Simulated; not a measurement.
# TiO2H, r2SCAN: a self-consistent calculation at fixed positions

Program: an electronic-structure code (development build), plane waves with its own PAW datasets. The cell is a known structure type with other elements put in, at an estimated volume. It was generated, and needn't be a real material.

## Input

Lengths are in Å, energies in eV and positions fractional. Keys for the starting density, mixing and convergence are left out.

```yaml
crystal:
  lattice:
    - [2.97144917, 0.0, 0.0]
    - [-1.48572459, 2.57335265, 0.0]
    - [-1.48572459, 0.85778053, 4.56851802]
  atoms:
    - { symbol: Ti, position: [0.0, 0.0, 0.0] }
    - { symbol: O, position: [0.4051, 0.5949, 0.2153] }
    - { symbol: O, position: [0.5949, 0.4051, 0.7847] }
    - { symbol: H, position: [0.5, 0.5, 0.5] }
kpoints:
  mp_grid: { grid: [7, 7, 4], shift: [0.5, 0.5, 0.5] }
magnetization:
  spin_polarized: false
scf:
  occupations: { method: methfessel_paxton, width: 0.2084 }
  lower_state_search: "off"
hamiltonian:
  pseudopotentials: { kind: paw }
  xc: r2scan
basis:
  ecutwfc: 500
```

## Result

- Free energy: -3660.9296 eV per cell, -915.2324 eV per atom (its zero depends on the PAW datasets)
- Energy extrapolated to zero smearing: -3660.9274 eV per cell
- Valence electrons: 25
- k-points at the start of the run: 56
- Spin: not polarised

Electrons near each atom are the smooth valence density's integral over a sphere (radii in Å: Ti 1.40, O 0.95, H 0.66). The spheres may overlap, only waves up to 11 Å⁻¹ are summed, and the values aren't ionic charges.

| Atom | Electrons |
|---|---|
| Ti 1 | 12.02 |
| O 2 | 5.88 |
| O 3 | 5.88 |
| H 4 | 0.65 |

Long-wave Fourier components of the smooth valence density, as its integral over the cell times exp(-iG·r), in electrons:

| h k l | d, Å | Re | Im |
|---|---|---|---|
| 0 0 1 | 4.569 | 10.9 | 0.00 |
| 1 0 0 | 2.529 | -0.71 | 0.00 |
| 0 1 0 | 2.529 | -0.71 | 0.00 |
| 1 -1 -1 | 2.529 | -0.72 | 0.00 |
| 0 1 1 | 2.409 | 9.19 | 0.00 |
| 1 0 -1 | 2.409 | 9.19 | 0.00 |
| 1 -1 0 | 2.409 | 9.20 | 0.00 |
| 0 0 2 | 2.284 | -0.55 | 0.00 |
| 1 0 1 | 2.058 | 0.70 | 0.00 |
| 0 1 -1 | 2.058 | 0.70 | 0.00 |
| 1 -1 -2 | 2.058 | 0.69 | 0.00 |
| 0 1 2 | 1.876 | 9.70 | 0.00 |
| 1 0 -2 | 1.876 | 9.70 | 0.00 |
| 1 -1 1 | 1.876 | 9.71 | 0.00 |

This state isn't known to be the ground state.
